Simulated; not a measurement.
# ReTi, r2SCAN: a self-consistent calculation at fixed positions

Program: an electronic-structure code (development build), plane waves with its own PAW datasets. The cell is strained, with displaced atoms. It was generated, and needn't be a real material.

## Input

Lengths are in Å, energies in eV and positions fractional. Keys for the starting density, mixing and convergence are left out.

```yaml
crystal:
  lattice:
    - [3.188628, -0.005676, 0.004641]
    - [-0.005676, 3.105768, -0.065923]
    - [0.004641, -0.065923, 3.134274]
  atoms:
    - { symbol: Re, position: [0.927375, 0.971242, 0.03903] }
    - { symbol: Ti, position: [0.504573, 0.513836, 0.514614] }
kpoints:
  mp_grid: { grid: [6, 6, 6], shift: [0.0, 0.5, 0.5] }
magnetization:
  spin_polarized: false
scf:
  occupations: { method: cold, width: 0.0122 }
  lower_state_search: "off"
hamiltonian:
  pseudopotentials: { kind: paw }
  xc: r2scan
basis:
  ecutwfc: 500
```

## Result

- Free energy: -13385.6061 eV per cell, -6692.8030 eV per atom (its zero depends on the PAW datasets)
- Energy extrapolated to zero smearing: -13385.6061 eV per cell
- Valence electrons: 27
- k-points at the start of the run: 108
- Spin: not polarised

Electrons near each atom are the smooth valence density's integral over a sphere (radii in Å: Re 1.40, Ti 1.40). The spheres may overlap, only waves up to 11 Å⁻¹ are summed, and the values aren't ionic charges.

| Atom | Electrons |
|---|---|
| Re 1 | 13.78 |
| Ti 2 | 11.33 |

Long-wave Fourier components of the smooth valence density, as its integral over the cell times exp(-iG·r), in electrons:

| h k l | d, Å | Re | Im |
|---|---|---|---|
| 1 0 0 | 3.189 | 0.23 | 4.15 |
| 0 0 1 | 3.132 | 0.84 | -1.42 |
| 0 1 0 | 3.104 | 0.94 | 2.22 |
| 0 1 -1 | 2.253 | 10.6 | 2.34 |
| 1 0 1 | 2.238 | 10.8 | 0.50 |
| 1 0 -1 | 2.231 | 9.61 | 3.88 |
| 1 -1 0 | 2.228 | 10.7 | 1.81 |
| 1 1 0 | 2.220 | 9.73 | 2.61 |
| 0 1 1 | 2.159 | 10.3 | -1.26 |
| 1 -1 1 | 1.844 | -0.45 | 0.26 |
| 1 1 -1 | 1.836 | -1.83 | 3.01 |
| 1 -1 -1 | 1.788 | -0.93 | 1.15 |
| 1 1 1 | 1.788 | -0.69 | 2.18 |
| 2 0 0 | 1.594 | 5.01 | 1.94 |

This state isn't known to be the ground state.
